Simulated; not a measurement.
# C2H6, r2SCAN: a self-consistent calculation at fixed positions

Program: an electronic-structure code (development build), plane waves with its own PAW datasets. The system is an isolated atom, molecule or cluster in a periodic box.

## Input

Lengths are in Å, energies in eV and positions fractional. Keys for the starting density, mixing and convergence are left out.

```yaml
crystal:
  lattice:
    - [13.058793, 0.0, 0.0]
    - [0.0, 12.80278, 0.0]
    - [0.0, 0.0, 12.726394]
  atoms:
    - { symbol: C, position: [0.554079249, 0.460880342, 0.460843872] }
    - { symbol: C, position: [0.464198066, 0.515524712, 0.511090944] }
    - { symbol: H, position: [0.527172948, 0.403183515, 0.40560348] }
    - { symbol: H, position: [0.604720746, 0.515350829, 0.425942498] }
    - { symbol: H, position: [0.594951339, 0.415414776, 0.523850911] }
    - { symbol: H, position: [0.467203893, 0.596816485, 0.480449129] }
    - { symbol: H, position: [0.467891668, 0.513802821, 0.59439652] }
    - { symbol: H, position: [0.395279254, 0.488301093, 0.482731475] }
kpoints:
  mp_grid: { grid: [1, 1, 1], shift: [0.0, 0.0, 0.0] }
magnetization:
  spin_polarized: false
scf:
  occupations: { method: fermi_dirac, width: 0.0377 }
  lower_state_search: "off"
hamiltonian:
  pseudopotentials: { kind: paw }
  xc: r2scan
basis:
  ecutwfc: 500
```

## Result

- Free energy: -600.3260 eV per cell, -75.0408 eV per atom (its zero depends on the PAW datasets)
- Energy extrapolated to zero smearing: -600.3260 eV per cell
- Valence electrons: 14
- k-points at the start of the run: 1
- Spin: not polarised

Electrons near each atom are the smooth valence density's integral over a sphere (radii in Å: C 1.06, H 0.66). The spheres may overlap, only waves up to 11 Å⁻¹ are summed, and the values aren't ionic charges.

| Atom | Electrons |
|---|---|
| C 1 | 4.67 |
| C 2 | 4.74 |
| H 3 | 0.90 |
| H 4 | 0.92 |
| H 5 | 0.85 |
| H 6 | 0.86 |
| H 7 | 0.92 |
| H 8 | 0.96 |

Long-wave Fourier components of the smooth valence density, as its integral over the cell times exp(-iG·r), in electrons:

| h k l | d, Å | Re | Im |
|---|---|---|---|
| 1 0 0 | 13.059 | -12.7 | 0.75 |
| 0 1 0 | 12.803 | -13.0 | -0.95 |
| 0 0 1 | 12.726 | -13.0 | -1.19 |
| 1 1 0 | 9.142 | 12.6 | 0.18 |
| 1 -1 0 | 9.142 | 11.0 | -1.44 |
| 1 0 1 | 9.114 | 12.5 | 0.39 |
| 1 0 -1 | 9.114 | 11.1 | -1.66 |
| 0 1 1 | 9.026 | 11.7 | 1.87 |
| 0 1 -1 | 9.026 | 12.6 | -0.21 |
| 1 1 1 | 7.425 | -11.9 | -1.13 |
| 1 1 -1 | 7.425 | -11.5 | 0.78 |
| 1 -1 1 | 7.425 | -11.3 | 0.40 |
| 1 -1 -1 | 7.425 | -9.16 | 2.05 |
| 2 0 0 | 6.529 | 9.33 | -1.12 |

This state isn't known to be the ground state.
